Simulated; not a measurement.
# K2FBr6, Hartree-Fock: a self-consistent calculation at fixed positions

Program: an electronic-structure code (development build), plane waves with its own PAW datasets. The cell is a known structure type with other elements put in, at an estimated volume. It was generated, and needn't be a real material.

## Input

Lengths are in Å, energies in eV and positions fractional. Keys for the starting density, mixing and convergence are left out.

```yaml
crystal:
  lattice:
    - [0.0, 5.20208, 5.20208]
    - [5.20208, 0.0, 5.20208]
    - [5.20208, 5.20208, 0.0]
  atoms:
    - { symbol: K, position: [0.25, 0.25, 0.25] }
    - { symbol: K, position: [0.75, 0.75, 0.75] }
    - { symbol: F, position: [0.0, 0.0, 0.0] }
    - { symbol: Br, position: [0.76, 0.24, 0.24] }
    - { symbol: Br, position: [0.24, 0.76, 0.24] }
    - { symbol: Br, position: [0.24, 0.76, 0.76] }
    - { symbol: Br, position: [0.76, 0.24, 0.76] }
    - { symbol: Br, position: [0.24, 0.24, 0.76] }
    - { symbol: Br, position: [0.76, 0.76, 0.24] }
kpoints:
  mp_grid: { grid: [2, 2, 2], shift: [0, 0, 0] }
magnetization:
  spin_polarized: false
scf:
  occupations: { method: fermi_dirac }
hamiltonian:
  pseudopotentials: { kind: paw }
  xc: hf
basis:
  ecutwfc: 420
```

## Result

The hybrid ran on the mesh above. Its free energy and density were then corrected to a 3×3×3 mesh, by adding the change that a PBE run showed between the two meshes.

- Free energy: -20299.2130 eV per cell, -2255.4681 eV per atom (its zero depends on the PAW datasets)
- Valence electrons: 67
- k-points at the start of the run: 3
- Spin: not polarised

Electrons near each atom are the smooth valence density's integral over a sphere (radii in Å: K 1.40, F 0.96, Br 1.40). The spheres may overlap, only waves up to 11 Å⁻¹ are summed, and the values aren't ionic charges.

| Atom | Electrons |
|---|---|
| K 1 | 7.77 |
| K 2 | 7.77 |
| F 3 | 6.60 |
| Br 4 | 5.85 |
| Br 5 | 5.85 |
| Br 6 | 5.85 |
| Br 7 | 5.85 |
| Br 8 | 5.85 |
| Br 9 | 5.85 |

Long-wave Fourier components of the smooth valence density, as its integral over the cell times exp(-iG·r), in electrons:

| h k l | d, Å | Re | Im |
|---|---|---|---|
| 0 0 1 | 6.007 | 8.68 | 0.00 |
| 0 1 0 | 6.007 | 8.68 | 0.00 |
| 1 0 0 | 6.007 | 8.68 | 0.00 |
| 1 1 1 | 6.007 | 8.68 | 0.00 |
| 0 1 1 | 5.202 | 2.80 | 0.00 |
| 1 0 1 | 5.202 | 2.80 | 0.00 |
| 1 1 0 | 5.202 | 2.80 | 0.00 |
| 0 1 -1 | 3.678 | 9.84 | 0.00 |
| 1 0 -1 | 3.678 | 9.84 | 0.00 |
| 1 1 2 | 3.678 | 9.84 | 0.00 |
| 1 2 1 | 3.678 | 9.84 | 0.00 |
| 1 -1 0 | 3.678 | 9.84 | 0.00 |
| 2 1 1 | 3.678 | 9.84 | 0.00 |
| 0 1 2 | 3.137 | 5.13 | 0.00 |

This state isn't known to be the ground state.
